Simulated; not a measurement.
# O6Ba2Pb2, PBE: a self-consistent calculation at fixed positions

Program: an electronic-structure code (development build), plane waves with its own PAW datasets. The cell is a slab in vacuum. It was generated, and needn't be a real material.

## Input

Lengths are in Å, energies in eV and positions fractional. Keys for the starting density, mixing and convergence are left out.

```yaml
crystal:
  lattice:
    - [6.126027, 0.0, 0.0]
    - [-3.313523, 10.22405, 0.0]
    - [0.0, 0.0, 19.2592523]
  atoms:
    - { symbol: O, position: [0.9486, 0.89677, 0.53929145] }
    - { symbol: O, position: [0.344211, 0.58824, 0.46691881] }
    - { symbol: Ba, position: [0.500537, 0.88708, 0.54840642] }
    - { symbol: Ba, position: [0.770669, 0.602684, 0.4588736] }
    - { symbol: Pb, position: [0.937157, 0.957907, 0.44134631] }
    - { symbol: Pb, position: [0.675856, 0.244812, 0.5165943] }
    - { symbol: O, position: [0.751224, 0.081129, 0.46619292] }
    - { symbol: O, position: [0.546062, 0.390895, 0.55865369] }
    - { symbol: O, position: [0.027299, 0.366165, 0.54555598] }
    - { symbol: O, position: [0.275811, 0.124284, 0.47662402] }
kpoints:
  mp_grid: { grid: [3, 2, 1], shift: [0.5, 0.0, 0.0] }
magnetization:
  spin_polarized: false
scf:
  occupations: { method: fermi_dirac }
  lower_state_search: "off"
hamiltonian:
  pseudopotentials: { kind: paw }
  xc: pbe
efield:
  axis: 3
  dipole_correction: true
  amplitude: 0.174
basis:
  ecutwfc: 420
```

## Result

- Free energy: -39106.1587 eV per cell, -3910.6159 eV per atom (its zero depends on the PAW datasets)
- Energy extrapolated to zero smearing: -39105.9530 eV per cell
- Valence electrons: 84
- k-points at the start of the run: 4
- Spin: not polarised

Electrons near each atom are the smooth valence density's integral over a sphere (radii in Å: O 0.95, Ba 1.40, Pb 1.40). The spheres may overlap, only waves up to 11 Å⁻¹ are summed, and the values aren't ionic charges.

| Atom | Electrons |
|---|---|
| O 1 | 5.57 |
| O 2 | 5.34 |
| Ba 3 | 7.31 |
| Ba 4 | 7.31 |
| Pb 5 | 12.27 |
| Pb 6 | 11.96 |
| O 7 | 5.61 |
| O 8 | 5.36 |
| O 9 | 5.28 |
| O 10 | 5.35 |

Long-wave Fourier components of the smooth valence density, as the integral over the cell of the density times exp(-iG·r), in electrons:

| h k l | d, Å | Re | Im |
|---|---|---|---|
| 0 0 1 | 19.259 | -79.8 | -1.18 |
| 0 1 0 | 10.224 | 13.1 | -7.42 |
| 0 0 2 | 9.630 | 68.2 | 1.98 |
| 0 1 1 | 9.030 | -8.83 | 4.31 |
| 0 1 -1 | 9.030 | -15.6 | 10.9 |
| 0 1 2 | 7.010 | 3.85 | -2.23 |
| 0 1 -2 | 7.010 | 16.2 | -14.0 |
| 0 0 3 | 6.420 | -51.7 | -2.22 |
| 1 -1 0 | 5.907 | 6.05 | -0.23 |
| 1 0 0 | 5.828 | 1.08 | 18.9 |
| 1 -1 1 | 5.647 | -4.45 | -5.40 |
| 1 -1 -1 | 5.647 | -5.83 | 5.95 |
| 1 0 1 | 5.578 | 0.06 | -22.5 |
| 1 0 -1 | 5.578 | -1.53 | -13.3 |

This state isn't known to be the ground state.
